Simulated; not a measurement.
# Pd2, PBE: a self-consistent calculation at fixed positions

Program: an electronic-structure code (development build), plane waves with its own PAW datasets. The system is an isolated atom, molecule or cluster in a periodic box.

## Input

Lengths are in Å, energies in eV and positions fractional. Keys for the starting density, mixing and convergence are left out.

```yaml
crystal:
  lattice:
    - [7.195248, 0.0, 0.0]
    - [0.0, 8.264291, 0.0]
    - [0.0, 0.0, 11.197305]
  atoms:
    - { symbol: Pd, position: [0.683469, 0.485417, 0.175784] }
    - { symbol: Pd, position: [0.882757, 0.524092, 0.348169] }
kpoints:
  mp_grid: { grid: [1, 1, 1], shift: [0.0, 0.0, 0.0] }
magnetization:
  spin_polarized: false
scf:
  occupations: { method: fermi_dirac }
  lower_state_search: "off"
hamiltonian:
  pseudopotentials: { kind: paw }
  xc: pbe
basis:
  ecutwfc: 420
```

## Result

- Free energy: -13939.5969 eV per cell, -6969.7985 eV per atom (its zero depends on the PAW datasets)
- Energy extrapolated to zero smearing: -13939.3800 eV per cell
- Valence electrons: 36
- k-points at the start of the run: 1
- Spin: not polarised

Electrons near each atom are the smooth valence density's integral over a sphere (radii in Å: Pd 1.40). The spheres may overlap, only waves up to 11 Å⁻¹ are summed, and the values aren't ionic charges.

| Atom | Electrons |
|---|---|
| Pd 1 | 16.99 |
| Pd 2 | 16.99 |

Long-wave Fourier components of the smooth valence density, as its integral over the cell times exp(-iG·r), in electrons:

| h k l | d, Å | Re | Im |
|---|---|---|---|
| 0 0 1 | 11.197 | -2.24 | -29.8 |
| 0 1 0 | 8.264 | -33.4 | 1.00 |
| 1 0 0 | 7.195 | 5.55 | 26.3 |
| 0 1 1 | 6.649 | 2.71 | 25.7 |
| 0 1 -1 | 6.649 | 1.35 | -29.8 |
| 1 0 1 | 6.053 | 12.3 | -3.57 |
| 1 0 -1 | 6.053 | -31.5 | 4.21 |
| 0 0 2 | 5.599 | -14.8 | 2.24 |
| 1 1 0 | 5.427 | -5.40 | -22.3 |
| 1 -1 0 | 5.427 | -4.83 | -26.8 |
| 1 1 1 | 4.883 | -8.19 | 2.65 |
| 1 1 -1 | 4.883 | 29.1 | -4.77 |
| 1 -1 1 | 4.883 | -14.8 | 3.83 |
| 1 -1 -1 | 4.883 | 29.9 | -3.09 |

This state isn't known to be the ground state.
